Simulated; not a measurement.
# Cd2Cu4Pr6, r2SCAN: a self-consistent calculation at fixed positions

Program: an electronic-structure code (development build), plane waves with its own PAW datasets. The cell is a known structure type with other elements put in, at an estimated volume. It was generated, and needn't be a real material.

## Input

Lengths are in Å, energies in eV and positions fractional. Keys for the starting density, mixing and convergence are left out.

```yaml
crystal:
  lattice:
    - [5.238131, 0.0, 0.0]
    - [0.0, 12.244131, 0.0]
    - [0.0, 0.0, 4.177409]
  atoms:
    - { symbol: Cd, position: [0.25, 0.25, 0.369] }
    - { symbol: Cd, position: [0.75, 0.75, 0.631] }
    - { symbol: Cu, position: [0.75, 0.086, 0.82] }
    - { symbol: Cu, position: [0.75, 0.414, 0.82] }
    - { symbol: Cu, position: [0.25, 0.914, 0.18] }
    - { symbol: Cu, position: [0.25, 0.586, 0.18] }
    - { symbol: Pr, position: [0.75, 0.25, 0.453] }
    - { symbol: Pr, position: [0.25, 0.75, 0.547] }
    - { symbol: Pr, position: [0.25, 0.094, 0.869] }
    - { symbol: Pr, position: [0.25, 0.406, 0.869] }
    - { symbol: Pr, position: [0.75, 0.906, 0.131] }
    - { symbol: Pr, position: [0.75, 0.594, 0.131] }
kpoints:
  mp_grid: { grid: [4, 2, 4], shift: [0.5, 0.0, 0.5] }
magnetization:
  spin_polarized: false
scf:
  occupations: { method: fermi_dirac }
  lower_state_search: standard
hamiltonian:
  pseudopotentials: { kind: paw }
  xc: r2scan
basis:
  ecutwfc: 500
```

## Result

- Free energy: -84736.7886 eV per cell, -7061.3990 eV per atom (its zero depends on the PAW datasets)
- Energy extrapolated to zero smearing: -84735.9223 eV per cell
- Valence electrons: 194
- k-points at the start of the run: 16 (the crystal's symmetry wasn't imposed)
- Spin: not polarised

Electrons near each atom are the smooth valence density's integral over a sphere (radii in Å: Cd 1.40, Cu 1.40, Pr 1.40). The spheres may overlap, only waves up to 11 Å⁻¹ are summed, and the values aren't ionic charges.

| Atom | Electrons |
|---|---|
| Cd 1 | 19.39 |
| Cd 2 | 19.39 |
| Cu 3 | 18.87 |
| Cu 4 | 18.87 |
| Cu 5 | 18.87 |
| Cu 6 | 18.87 |
| Pr 7 | 10.72 |
| Pr 8 | 10.72 |
| Pr 9 | 10.66 |
| Pr 10 | 10.66 |
| Pr 11 | 10.66 |
| Pr 12 | 10.66 |

Long-wave Fourier components of the smooth valence density, as its integral over the cell times exp(-iG·r), in electrons:

| h k l | d, Å | Re | Im |
|---|---|---|---|
| 0 2 0 | 6.122 | -7.62 | 0.00 |
| 1 1 0 | 4.816 | -0.88 | 0.00 |
| 1 -1 0 | 4.816 | 0.88 | 0.00 |
| 0 0 1 | 4.177 | 12.6 | 0.00 |
| 0 1 1 | 3.954 | 15.2 | 0.00 |
| 0 1 -1 | 3.954 | -15.2 | 0.00 |
| 0 2 1 | 3.451 | 51.7 | 0.00 |
| 0 2 -1 | 3.451 | 51.7 | 0.00 |
| 1 0 1 | 3.266 | -53.6 | 0.00 |
| 1 0 -1 | 3.266 | 53.7 | 0.00 |
| 1 3 0 | 3.220 | 52.1 | 0.00 |
| 1 -3 0 | 3.220 | -52.1 | 0.00 |
| 1 1 1 | 3.156 | 11.5 | 0.00 |
| 1 1 -1 | 3.156 | 11.6 | 0.00 |

This state isn't known to be the ground state.
